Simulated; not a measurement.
# PdTh, HSE06: a self-consistent calculation at fixed positions

Program: an electronic-structure code (development build), plane waves with its own PAW datasets. The cell is a known structure type with other elements put in, at an estimated volume. It was generated, and needn't be a real material.

## Input

Lengths are in Å, energies in eV and positions fractional. Keys for the starting density, mixing and convergence are left out.

```yaml
crystal:
  lattice:
    - [3.599027, 0.0, 0.0]
    - [0.0, 3.599027, 0.0]
    - [0.0, 0.0, 3.599027]
  atoms:
    - { symbol: Pd, position: [0.5, 0.5, 0.5] }
    - { symbol: Th, position: [0.0, 0.0, 0.0] }
kpoints:
  mp_grid: { grid: [3, 3, 3], shift: [0, 0, 0] }
magnetization:
  spin_polarized: false
scf:
  occupations: { method: fermi_dirac, width: 0.0221 }
hamiltonian:
  pseudopotentials: { kind: paw }
  xc: hse06
basis:
  ecutwfc: 420
```

## Result

The hybrid ran on the mesh above. Its free energy and density were then corrected to a 5×5×5 mesh, by adding the change that a PBE run showed between the two meshes.

- Free energy: -20212.6681 eV per cell, -10106.3341 eV per atom (its zero depends on the PAW datasets)
- Valence electrons: 30
- k-points at the start of the run: 4
- Spin: not polarised

Electrons near each atom are the smooth valence density's integral over a sphere (radii in Å: Pd 1.40, Th 1.40). The spheres may overlap, only waves up to 11 Å⁻¹ are summed, and the values aren't ionic charges.

| Atom | Electrons |
|---|---|
| Pd 1 | 17.44 |
| Th 2 | 8.52 |

Long-wave Fourier components of the smooth valence density, as the integral over the cell of the density times exp(-iG·r), in electrons:

| h k l | d, Å | Re | Im |
|---|---|---|---|
| 0 0 1 | 3.599 | -8.08 | 0.00 |
| 0 1 0 | 3.599 | -8.08 | 0.00 |
| 1 0 0 | 3.599 | -8.08 | 0.00 |
| 0 1 1 | 2.545 | 12.5 | 0.00 |
| 0 1 -1 | 2.545 | 12.5 | 0.00 |
| 1 0 1 | 2.545 | 12.5 | 0.00 |
| 1 0 -1 | 2.545 | 12.5 | 0.00 |
| 1 1 0 | 2.545 | 12.5 | 0.00 |
| 1 -1 0 | 2.545 | 12.5 | 0.00 |
| 1 1 1 | 2.078 | -6.50 | 0.00 |
| 1 1 -1 | 2.078 | -6.50 | 0.00 |
| 1 -1 1 | 2.078 | -6.50 | 0.00 |
| 1 -1 -1 | 2.078 | -6.50 | 0.00 |
| 0 0 2 | 1.800 | 6.67 | 0.00 |

A later search on this cell and these settings reached a state 4.1 meV per atom lower, so the state above isn't the ground state.
